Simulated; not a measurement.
# Tb3Ag3SiSb2, PBE +U: a self-consistent calculation at fixed positions

Program: an electronic-structure code (development build), plane waves with its own PAW datasets. The cell is a known structure type with other elements put in, at an estimated volume. It was generated, and needn't be a real material.

## Input

Lengths are in Å, energies in eV and positions fractional. Keys for the starting density, mixing and convergence are left out.

```yaml
crystal:
  lattice:
    - [7.45034643, 0.0, 0.0]
    - [-3.72517371, 6.4521922, 0.0]
    - [0.0, 0.0, 4.55547709]
  atoms:
    - { symbol: Tb, position: [0.564, 0.0, 0.5] }
    - { symbol: Tb, position: [0.436, 0.436, 0.5] }
    - { symbol: Tb, position: [0.0, 0.564, 0.5] }
    - { symbol: Ag, position: [0.244, 0.0, 0.0] }
    - { symbol: Ag, position: [0.756, 0.756, 0.0] }
    - { symbol: Ag, position: [0.0, 0.244, 0.0] }
    - { symbol: Si, position: [0.0, 0.0, 0.5] }
    - { symbol: Sb, position: [0.3333, 0.6667, 0.0] }
    - { symbol: Sb, position: [0.6667, 0.3333, 0.0] }
kpoints:
  mp_grid: { grid: [3, 3, 4], shift: [0.0, 0.0, 0.0] }
magnetization:
  spin_polarized: true
scf:
  occupations: { method: fermi_dirac }
hamiltonian:
  pseudopotentials: { kind: paw }
  xc: pbe
  hubbard: { projectors: atomic, sites: [{ species: Tb, l: f, u_eff: 6.66 }] }
basis:
  ecutwfc: 420
```

## Result

- Free energy: -66211.2686 eV per cell, -7356.8076 eV per atom (its zero depends on the PAW datasets)
- Energy extrapolated to zero smearing: -66211.1997 eV per cell
- Valence electrons: 148
- k-points at the start of the run: 12
- Spin: collinear
- Total spin moment of the cell: about 19.4 μB

Electrons near each atom are the smooth valence density's integral over a sphere (radii in Å: Tb 1.40, Ag 1.40, Si 1.40, Sb 1.40). The spheres may overlap, only waves up to 11 Å⁻¹ are summed, and the values aren't ionic charges. The spin moments are the program's own, from other spheres that don't overlap.

| Atom | Electrons | Spin moment, μB |
|---|---|---|
| Tb 1 | 16.66 | 6.24 |
| Tb 2 | 16.66 | 6.24 |
| Tb 3 | 16.66 | 6.24 |
| Ag 4 | 18.02 | 0.00 |
| Ag 5 | 18.02 | 0.00 |
| Ag 6 | 18.02 | 0.00 |
| Si 7 | 2.99 | -0.03 |
| Sb 8 | 13.27 | -0.04 |
| Sb 9 | 13.27 | -0.04 |

Long-wave Fourier components of the smooth valence density, as its integral over the cell times exp(-iG·r), in electrons:

| h k l | d, Å | Re | Im |
|---|---|---|---|
| 0 1 0 | 6.452 | -5.42 | 0.00 |
| 1 0 0 | 6.452 | -5.42 | 0.00 |
| 1 -1 0 | 6.452 | -5.43 | 0.00 |
| 0 0 1 | 4.556 | 23.9 | 0.00 |
| 1 1 0 | 3.725 | -5.83 | -7.84 |
| 2 -1 0 | 3.725 | -5.83 | 7.84 |
| 1 -2 0 | 3.725 | -5.83 | -7.84 |
| 0 1 1 | 3.721 | 14.4 | 0.00 |
| 0 1 -1 | 3.721 | 14.4 | 0.00 |
| 1 0 1 | 3.721 | 14.4 | 0.00 |
| 1 0 -1 | 3.721 | 14.4 | 0.00 |
| 1 -1 1 | 3.721 | 14.4 | 0.00 |
| 1 -1 -1 | 3.721 | 14.4 | 0.00 |
| 0 2 0 | 3.226 | 7.37 | 0.00 |

This state isn't known to be the ground state. An open f shell has many self-consistent states, and a run often ends in a higher one.
